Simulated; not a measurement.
# SnAuMg, PBE: a self-consistent calculation at fixed positions

Program: an electronic-structure code (development build), plane waves with its own PAW datasets. The cell is strained, with displaced atoms. It was generated, and needn't be a real material.

## Input

Lengths are in Å, energies in eV and positions fractional. Keys for the starting density, mixing and convergence are left out.

```yaml
crystal:
  lattice:
    - [0.018089, 3.18977, 3.158071]
    - [3.178525, 0.027749, 3.148412]
    - [3.206544, 3.20813, -0.00027]
  atoms:
    - { symbol: Sn, position: [0.016778, 0.971437, 0.981354] }
    - { symbol: Au, position: [0.245993, 0.233748, 0.256378] }
    - { symbol: Mg, position: [0.510502, 0.525414, 0.471882] }
kpoints:
  mp_grid: { grid: [5, 5, 5], shift: [0.0, 0.5, 0.0] }
magnetization:
  spin_polarized: false
scf:
  occupations: { method: fermi_dirac }
  lower_state_search: "off"
hamiltonian:
  pseudopotentials: { kind: paw }
  xc: pbe
basis:
  ecutwfc: 420
```

## Result

- Free energy: -21098.4728 eV per cell, -7032.8243 eV per atom (its zero depends on the PAW datasets)
- Energy extrapolated to zero smearing: -21098.4611 eV per cell
- Valence electrons: 43
- k-points at the start of the run: 63
- Spin: not polarised

Electrons near each atom are the smooth valence density's integral over a sphere (radii in Å: Sn 1.40, Au 1.40, Mg 1.40). The spheres may overlap, only waves up to 11 Å⁻¹ are summed, and the values aren't ionic charges.

| Atom | Electrons |
|---|---|
| Sn 1 | 12.37 |
| Au 2 | 18.09 |
| Mg 3 | 9.06 |

Long-wave Fourier components of the smooth valence density, as its integral over the cell times exp(-iG·r), in electrons:

| h k l | d, Å | Re | Im |
|---|---|---|---|
| 0 0 1 | 3.683 | 1.31 | -13.9 |
| 1 1 1 | 3.682 | 0.46 | 15.8 |
| 1 0 0 | 3.655 | 2.11 | -14.1 |
| 0 1 0 | 3.640 | 3.12 | -10.6 |
| 1 0 1 | 3.185 | 3.46 | 1.10 |
| 0 1 1 | 3.183 | 3.16 | 1.85 |
| 1 1 0 | 3.153 | 3.40 | -2.57 |
| 1 1 2 | 2.268 | 20.4 | 3.03 |
| 2 1 1 | 2.244 | 20.4 | 0.74 |
| 1 0 -1 | 2.244 | 20.2 | -2.26 |
| 0 1 -1 | 2.237 | 20.0 | -0.48 |
| 1 2 1 | 2.237 | 19.7 | 2.45 |
| 1 -1 0 | 2.235 | 20.1 | -1.74 |
| 2 1 2 | 1.927 | -0.29 | -5.80 |

This state isn't known to be the ground state.
